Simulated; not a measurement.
# Sm2P4Li2, a composed functional: a self-consistent calculation at fixed positions

Program: an electronic-structure code (development build), plane waves with its own PAW datasets. The cell is a known structure type with other elements put in, at an estimated volume. It was generated, and needn't be a real material.

## Input

Lengths are in Å, energies in eV and positions fractional. Keys for the starting density, mixing and convergence are left out.

```yaml
crystal:
  lattice:
    - [0.0, 3.78641, 0.0]
    - [3.78641, 0.0, 0.0]
    - [1.893205, 1.893205, -9.582408]
  atoms:
    - { symbol: Sm, position: [0.117, 0.117, 0.766] }
    - { symbol: Sm, position: [0.883, 0.883, 0.234] }
    - { symbol: P, position: [0.342, 0.342, 0.316] }
    - { symbol: P, position: [0.658, 0.658, 0.684] }
    - { symbol: Li, position: [0.75, 0.25, 0.5] }
    - { symbol: Li, position: [0.25, 0.75, 0.5] }
    - { symbol: P, position: [0.5, 0.0, 0.0] }
    - { symbol: P, position: [0.0, 0.5, 0.0] }
kpoints:
  mp_grid: { grid: [5, 5, 2], shift: [0.0, 0.0, 0.5] }
magnetization:
  spin_polarized: false
scf:
  occupations: { method: gaussian, width: 0.018 }
  lower_state_search: "off"
hamiltonian:
  pseudopotentials: { kind: paw }
  xc:
    exchange: { pbe: { weight: 1.0, kappa: 0.764, mu: 0.1326 } }
    correlation: pbe
basis:
  ecutwfc: 420
```

## Result

- Free energy: -19647.6359 eV per cell, -2455.9545 eV per atom (its zero depends on the PAW datasets)
- Energy extrapolated to zero smearing: -19647.6294 eV per cell
- Valence electrons: 58
- k-points at the start of the run: 15
- Spin: not polarised

Electrons near each atom are the smooth valence density's integral over a sphere (radii in Å: Sm 1.40, P 1.39, Li 1.40). The spheres may overlap, only waves up to 11 Å⁻¹ are summed, and the values aren't ionic charges.

| Atom | Electrons |
|---|---|
| Sm 1 | 13.85 |
| Sm 2 | 13.85 |
| P 3 | 4.57 |
| P 4 | 4.57 |
| Li 5 | 3.00 |
| Li 6 | 3.00 |
| P 7 | 4.37 |
| P 8 | 4.37 |

Long-wave Fourier components of the smooth valence density, as its integral over the cell times exp(-iG·r), in electrons:

| h k l | d, Å | Re | Im |
|---|---|---|---|
| 0 0 1 | 9.582 | 2.77 | 0.00 |
| 0 0 2 | 4.791 | -17.2 | 0.00 |
| 0 1 0 | 3.715 | 12.5 | 0.00 |
| 0 1 1 | 3.715 | 12.5 | 0.00 |
| 1 0 0 | 3.715 | 12.5 | 0.00 |
| 1 0 1 | 3.715 | 12.5 | 0.00 |
| 0 1 2 | 3.257 | -6.76 | 0.00 |
| 0 1 -1 | 3.257 | -6.76 | 0.00 |
| 1 0 2 | 3.257 | -6.76 | 0.00 |
| 1 0 -1 | 3.257 | -6.76 | 0.00 |
| 0 0 3 | 3.194 | -1.64 | 0.00 |
| 0 1 3 | 2.694 | -14.0 | 0.00 |
| 0 1 -2 | 2.694 | -14.0 | 0.00 |
| 1 0 3 | 2.694 | -14.0 | 0.00 |

This state isn't known to be the ground state.
